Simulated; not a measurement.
# Cr2F8Sr2, revPBE: a self-consistent calculation at fixed positions

Program: an electronic-structure code (development build), plane waves with its own PAW datasets. The cell is strained, with displaced atoms. It was generated, and needn't be a real material.

## Input

Lengths are in Å, energies in eV and positions fractional. Keys for the starting density, mixing and convergence are left out.

```yaml
crystal:
  lattice:
    - [-0.005914, 5.616584, -0.017385]
    - [5.603589, -0.005914, 0.003228]
    - [2.795731, 2.822067, -5.291952]
  atoms:
    - { symbol: Cr, position: [0.493817, 0.996034, 0.996457] }
    - { symbol: Cr, position: [0.99262, 0.500412, 0.003913] }
    - { symbol: F, position: [0.79788, 0.295395, 0.755446] }
    - { symbol: F, position: [0.300661, 0.451641, 0.753773] }
    - { symbol: F, position: [0.464491, 0.945466, 0.748249] }
    - { symbol: F, position: [0.941789, 0.79713, 0.748533] }
    - { symbol: F, position: [0.68934, 0.550234, 0.24579] }
    - { symbol: F, position: [0.199017, 0.689642, 0.248024] }
    - { symbol: F, position: [0.067387, 0.205777, 0.238292] }
    - { symbol: F, position: [0.556647, 0.054894, 0.25332] }
    - { symbol: Sr, position: [0.261823, 0.239915, 0.490739] }
    - { symbol: Sr, position: [0.760231, 0.750635, 0.498706] }
kpoints:
  mp_grid: { grid: [4, 4, 4], shift: [0.5, 0.5, 0.0] }
magnetization:
  spin_polarized: false
scf:
  occupations: { method: fermi_dirac, width: 0.0249 }
  lower_state_search: "off"
hamiltonian:
  pseudopotentials: { kind: paw }
  xc: revpbe
basis:
  ecutwfc: 420
```

## Result

- Free energy: -20346.9938 eV per cell, -1695.5828 eV per atom (its zero depends on the PAW datasets)
- Energy extrapolated to zero smearing: -20346.9346 eV per cell
- Valence electrons: 104
- k-points at the start of the run: 32
- Spin: not polarised

Electrons near each atom are the smooth valence density's integral over a sphere (radii in Å: Cr 1.40, F 0.96, Sr 1.40). The spheres may overlap, only waves up to 11 Å⁻¹ are summed, and the values aren't ionic charges.

| Atom | Electrons |
|---|---|
| Cr 1 | 13.79 |
| Cr 2 | 13.78 |
| F 3 | 6.75 |
| F 4 | 6.74 |
| F 5 | 6.77 |
| F 6 | 6.76 |
| F 7 | 6.76 |
| F 8 | 6.76 |
| F 9 | 6.76 |
| F 10 | 6.75 |
| Sr 11 | 8.12 |
| Sr 12 | 8.11 |

Long-wave Fourier components of the smooth valence density, as its integral over the cell times exp(-iG·r), in electrons:

| h k l | d, Å | Re | Im |
|---|---|---|---|
| 0 0 1 | 5.285 | 10.0 | -0.49 |
| 1 0 1 | 4.973 | -1.14 | -0.36 |
| 0 1 0 | 4.953 | -0.21 | 0.15 |
| 0 1 1 | 4.949 | -1.91 | 0.84 |
| 1 0 0 | 4.947 | -0.98 | 0.47 |
| 1 -1 0 | 3.971 | -18.7 | -0.49 |
| 1 1 1 | 3.963 | -18.8 | -1.75 |
| 1 -1 1 | 3.183 | -29.5 | -0.03 |
| 1 1 2 | 3.176 | -29.6 | -2.29 |
| 1 -1 -1 | 3.167 | -28.3 | 1.47 |
| 1 1 0 | 3.165 | -30.0 | 0.56 |
| 1 0 2 | 2.993 | 0.94 | -2.01 |
| 0 1 -1 | 2.984 | 0.05 | -1.28 |
| 0 1 2 | 2.981 | 1.47 | 1.14 |

This state isn't known to be the ground state.
